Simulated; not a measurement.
# RbF2H, r2SCAN: a self-consistent calculation at fixed positions

Program: an electronic-structure code (development build), plane waves with its own PAW datasets. The cell is a known structure type with other elements put in, at an estimated volume, with no exact symmetry. It was generated, and needn't be a real material.

## Input

Lengths are in Å, energies in eV and positions fractional. Keys for the starting density, mixing and convergence are left out.

```yaml
crystal:
  lattice:
    - [0.00412508, -2.1104629, 3.29673233]
    - [1.34157492, -1.60335884, -3.28269465]
    - [5.79195988, -0.0127314, -0.0008258]
  atoms:
    - { symbol: Rb, position: [0.973931, 0.957674, 0.97563] }
    - { symbol: F, position: [0.609222, 0.161648, 0.277738] }
    - { symbol: F, position: [0.374583, 0.820651, 0.760048] }
    - { symbol: H, position: [0.51749, 0.962511, 0.506627] }
kpoints:
  mp_grid: { grid: [5, 6, 4], shift: [0.0, 0.0, 0.5] }
magnetization:
  spin_polarized: false
scf:
  occupations: { method: fermi_dirac, width: 0.0528 }
  lower_state_search: "off"
hamiltonian:
  pseudopotentials: { kind: paw }
  xc: r2scan
basis:
  ecutwfc: 500
```

## Result

- Free energy: -4916.2687 eV per cell, -1229.0672 eV per atom (its zero depends on the PAW datasets)
- Energy extrapolated to zero smearing: -4916.2687 eV per cell
- Valence electrons: 24
- k-points at the start of the run: 60
- Spin: not polarised

Electrons near each atom are the smooth valence density's integral over a sphere (radii in Å: Rb 1.40, F 0.96, H 0.66). The spheres may overlap, only waves up to 11 Å⁻¹ are summed, and the values aren't ionic charges.

| Atom | Electrons |
|---|---|
| Rb 1 | 7.55 |
| F 2 | 6.73 |
| F 3 | 6.75 |
| H 4 | 0.59 |

Long-wave Fourier components of the smooth valence density, as the integral over the cell of the density times exp(-iG·r), in electrons:

| h k l | d, Å | Re | Im |
|---|---|---|---|
| 0 0 1 | 5.315 | 5.24 | 1.15 |
| 1 0 0 | 3.342 | -4.40 | 0.37 |
| 0 1 1 | 3.327 | -6.63 | 2.51 |
| 1 -1 0 | 3.289 | -6.74 | -0.24 |
| 1 0 1 | 3.139 | 12.8 | 0.75 |
| 0 1 0 | 3.118 | 10.1 | 1.57 |
| 1 -1 -1 | 3.110 | 8.98 | -0.69 |
| 0 0 2 | 2.658 | -6.28 | 3.46 |
| 1 0 -1 | 2.596 | -2.53 | -1.04 |
| 0 1 2 | 2.594 | -0.54 | 2.54 |
| 1 -1 1 | 2.562 | 0.93 | 0.39 |
| 1 0 2 | 2.330 | 8.19 | 0.17 |
| 1 -1 -2 | 2.324 | 10.4 | 0.91 |
| 0 1 -1 | 2.317 | 10.2 | 1.61 |

This state isn't known to be the ground state.
